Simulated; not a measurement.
# OH2, r2SCAN: a self-consistent calculation at fixed positions

Program: an electronic-structure code (development build), plane waves with its own PAW datasets. The system is an isolated atom, molecule or cluster in a periodic box.

## Input

Lengths are in Å, energies in eV and positions fractional. Keys for the starting density, mixing and convergence are left out.

```yaml
crystal:
  lattice:
    - [8.682161, 0.0, 0.0]
    - [0.0, 9.22289, 0.0]
    - [0.0, 0.0, 8.785334]
  atoms:
    - { symbol: O, position: [0.539054455, 0.484869438, 0.544467731] }
    - { symbol: H, position: [0.537674389, 0.433920732, 0.455532269] }
    - { symbol: H, position: [0.460945545, 0.566079268, 0.540398363] }
kpoints:
  mp_grid: { grid: [1, 1, 1], shift: [0.0, 0.0, 0.0] }
magnetization:
  spin_polarized: false
scf:
  occupations: { method: fermi_dirac }
  lower_state_search: "off"
hamiltonian:
  pseudopotentials: { kind: paw }
  xc: r2scan
basis:
  ecutwfc: 500
```

## Result

- Free energy: -600.2228 eV per cell, -200.0743 eV per atom (its zero depends on the PAW datasets)
- Energy extrapolated to zero smearing: -600.2228 eV per cell
- Valence electrons: 8
- k-points at the start of the run: 1
- Spin: not polarised

Electrons near each atom are the smooth valence density's integral over a sphere (radii in Å: O 0.95, H 0.66). The spheres may overlap, only waves up to 11 Å⁻¹ are summed, and the values aren't ionic charges.

| Atom | Electrons |
|---|---|
| O 1 | 6.00 |
| H 2 | 1.21 |
| H 3 | 0.94 |

Long-wave Fourier components of the smooth valence density, as its integral over the cell times exp(-iG·r), in electrons:

| h k l | d, Å | Re | Im |
|---|---|---|---|
| 0 1 0 | 9.223 | -7.55 | -0.60 |
| 0 0 1 | 8.785 | -7.35 | 1.74 |
| 1 0 0 | 8.682 | -7.39 | 1.53 |
| 0 1 1 | 6.361 | 7.01 | -1.11 |
| 0 1 -1 | 6.361 | 6.87 | 2.21 |
| 1 1 0 | 6.322 | 7.19 | -0.90 |
| 1 -1 0 | 6.322 | 6.77 | -2.03 |
| 1 0 1 | 6.175 | 6.47 | -3.02 |
| 1 0 -1 | 6.175 | 7.14 | 0.20 |
| 1 1 1 | 5.131 | -6.36 | 2.40 |
| 1 1 -1 | 5.131 | -6.88 | -0.73 |
| 1 -1 1 | 5.131 | -5.85 | 3.36 |
| 1 -1 -1 | 5.131 | -6.62 | 0.36 |
| 0 2 0 | 4.611 | 6.37 | 1.06 |

This state isn't known to be the ground state.
